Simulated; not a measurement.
# Pt2, a composed functional: a self-consistent calculation at fixed positions

Program: an electronic-structure code (development build), plane waves with its own PAW datasets. The system is an isolated atom, molecule or cluster in a periodic box.

## Input

Lengths are in Å, energies in eV and positions fractional. Keys for the starting density, mixing and convergence are left out.

```yaml
crystal:
  lattice:
    - [12.260734, 0.0, 0.0]
    - [0.0, 10.781453, 0.0]
    - [0.0, 0.0, 13.511783]
  atoms:
    - { symbol: Pt, position: [0.249496, 0.577963, 0.218305] }
    - { symbol: Pt, position: [0.398115, 0.402946, 0.093596] }
kpoints:
  mp_grid: { grid: [1, 1, 1], shift: [0.0, 0.0, 0.0] }
magnetization:
  spin_polarized: false
scf:
  occupations: { method: fermi_dirac }
  lower_state_search: "off"
hamiltonian:
  pseudopotentials: { kind: paw }
  xc: { exchange: pbe, correlation: lyp }
basis:
  ecutwfc: 420
```

## Result

- Free energy: -25010.0039 eV per cell, -12505.0020 eV per atom (its zero depends on the PAW datasets)
- Energy extrapolated to zero smearing: -25009.7134 eV per cell
- Valence electrons: 36
- k-points at the start of the run: 1
- Spin: not polarised

Electrons near each atom are the smooth valence density's integral over a sphere (radii in Å: Pt 1.40). The spheres may overlap, only waves up to 11 Å⁻¹ are summed, and the values aren't ionic charges.

| Atom | Electrons |
|---|---|
| Pt 1 | 16.41 |
| Pt 2 | 16.41 |

Long-wave Fourier components of the smooth valence density, as its integral over the cell times exp(-iG·r), in electrons:

| h k l | d, Å | Re | Im |
|---|---|---|---|
| 0 0 1 | 13.512 | 18.0 | -26.9 |
| 1 0 0 | 12.261 | -13.9 | -27.8 |
| 0 1 0 | 10.781 | -29.3 | -1.76 |
| 1 0 1 | 9.080 | -33.4 | -4.27 |
| 1 0 -1 | 9.080 | 11.0 | -19.3 |
| 0 1 1 | 8.427 | -12.0 | 15.8 |
| 0 1 -1 | 8.427 | -16.7 | -28.5 |
| 1 1 0 | 8.096 | 13.0 | 30.4 |
| 1 -1 0 | 8.096 | 8.84 | 15.3 |
| 1 1 1 | 6.945 | 28.3 | 5.36 |
| 1 1 -1 | 6.945 | -16.8 | 25.8 |
| 1 -1 1 | 6.945 | 26.2 | 1.77 |
| 1 -1 -1 | 6.945 | -2.42 | 4.93 |
| 0 0 2 | 6.756 | -8.68 | -21.2 |

This state isn't known to be the ground state.
